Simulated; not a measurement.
# SmSn, PBE: a self-consistent calculation at fixed positions

Program: an electronic-structure code (development build), plane waves with its own PAW datasets. The system is an isolated atom, molecule or cluster in a periodic box.

## Input

Lengths are in Å, energies in eV and positions fractional. Keys for the starting density, mixing and convergence are left out.

```yaml
crystal:
  lattice:
    - [12.269424, 0.0, 0.0]
    - [0.0, 10.114358, 0.0]
    - [0.0, 0.0, 12.086525]
  atoms:
    - { symbol: Sm, position: [0.416458, 0.722889, 0.024763] }
    - { symbol: Sn, position: [0.217368, 0.865751, 0.866782] }
kpoints:
  mp_grid: { grid: [1, 1, 1], shift: [0.0, 0.0, 0.0] }
magnetization:
  spin_polarized: false
scf:
  occupations: { method: fermi_dirac }
  lower_state_search: "off"
hamiltonian:
  pseudopotentials: { kind: paw }
  xc: pbe
basis:
  ecutwfc: 420
```

## Result

- Free energy: -14259.4656 eV per cell, -7129.7328 eV per atom (its zero depends on the PAW datasets)
- Energy extrapolated to zero smearing: -14258.8548 eV per cell
- Valence electrons: 30
- k-points at the start of the run: 1
- Spin: not polarised

Electrons near each atom are the smooth valence density's integral over a sphere (radii in Å: Sm 1.40, Sn 1.40). The spheres may overlap, only waves up to 11 Å⁻¹ are summed, and the values aren't ionic charges.

| Atom | Electrons |
|---|---|
| Sm 1 | 13.63 |
| Sn 2 | 12.01 |

Long-wave Fourier components of the smooth valence density, as its integral over the cell times exp(-iG·r), in electrons:

| h k l | d, Å | Re | Im |
|---|---|---|---|
| 1 0 0 | 12.269 | -10.2 | -20.9 |
| 0 0 1 | 12.086 | 23.9 | 7.84 |
| 0 1 0 | 10.114 | 6.43 | 24.4 |
| 1 0 1 | 8.610 | -1.97 | -11.9 |
| 1 0 -1 | 8.610 | -18.8 | -19.5 |
| 1 1 0 | 7.804 | 20.1 | -17.2 |
| 1 -1 0 | 7.804 | -12.6 | 2.80 |
| 0 1 1 | 7.757 | -1.60 | 26.7 |
| 0 1 -1 | 7.757 | 8.40 | 13.4 |
| 1 1 1 | 6.556 | 18.6 | -7.76 |
| 1 1 -1 | 6.556 | 12.7 | -20.9 |
| 1 -1 1 | 6.556 | -0.47 | 0.92 |
| 1 -1 -1 | 6.556 | -18.8 | 10.6 |
| 2 0 0 | 6.135 | -4.60 | 6.70 |

This state isn't known to be the ground state.
